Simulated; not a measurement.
# Mo2Br4, r2SCAN: a self-consistent calculation at fixed positions

Program: an electronic-structure code (development build), plane waves with its own PAW datasets. The cell is a known structure type with other elements put in, at an estimated volume. It was generated, and needn't be a real material.

## Input

Lengths are in Å, energies in eV and positions fractional. Keys for the starting density, mixing and convergence are left out.

```yaml
crystal:
  lattice:
    - [6.391569, 0.0, 0.0]
    - [0.0, 7.087003, 0.0]
    - [0.0, 0.0, 3.731804]
  atoms:
    - { symbol: Mo, position: [0.0, 0.0, 0.0] }
    - { symbol: Mo, position: [0.5, 0.5, 0.5] }
    - { symbol: Br, position: [0.278, 0.362, 0.0] }
    - { symbol: Br, position: [0.722, 0.638, 0.0] }
    - { symbol: Br, position: [0.778, 0.138, 0.5] }
    - { symbol: Br, position: [0.222, 0.862, 0.5] }
kpoints:
  mp_grid: { grid: [3, 3, 5], shift: [0.0, 0.0, 0.0] }
magnetization:
  spin_polarized: false
scf:
  occupations: { method: fermi_dirac }
  lower_state_search: "off"
hamiltonian:
  pseudopotentials: { kind: paw }
  xc: r2scan
basis:
  ecutwfc: 500
```

## Result

- Free energy: -21105.3236 eV per cell, -3517.5539 eV per atom (its zero depends on the PAW datasets)
- Energy extrapolated to zero smearing: -21105.1627 eV per cell
- Valence electrons: 56
- k-points at the start of the run: 12
- Spin: not polarised

Electrons near each atom are the smooth valence density's integral over a sphere (radii in Å: Mo 1.40, Br 1.40). The spheres may overlap, only waves up to 11 Å⁻¹ are summed, and the values aren't ionic charges.

| Atom | Electrons |
|---|---|
| Mo 1 | 12.46 |
| Mo 2 | 12.46 |
| Br 3 | 6.19 |
| Br 4 | 6.19 |
| Br 5 | 6.19 |
| Br 6 | 6.19 |

Long-wave Fourier components of the smooth valence density, as its integral over the cell times exp(-iG·r), in electrons:

| h k l | d, Å | Re | Im |
|---|---|---|---|
| 1 1 0 | 4.746 | 23.6 | 0.00 |
| 1 -1 0 | 4.746 | 23.6 | 0.00 |
| 0 2 0 | 3.543 | 15.6 | 0.00 |
| 0 1 1 | 3.302 | 8.13 | 0.00 |
| 0 1 -1 | 3.302 | 8.13 | 0.00 |
| 1 0 1 | 3.223 | 14.2 | 0.00 |
| 1 0 -1 | 3.223 | 14.2 | 0.00 |
| 2 0 0 | 3.196 | 4.62 | 0.00 |
| 1 2 0 | 3.099 | 11.7 | 0.00 |
| 1 -2 0 | 3.099 | -11.7 | 0.00 |
| 1 1 1 | 2.934 | -8.07 | 0.00 |
| 1 1 -1 | 2.934 | -8.07 | 0.00 |
| 1 -1 1 | 2.934 | 8.07 | 0.00 |
| 1 -1 -1 | 2.934 | 8.07 | 0.00 |

This state isn't known to be the ground state.
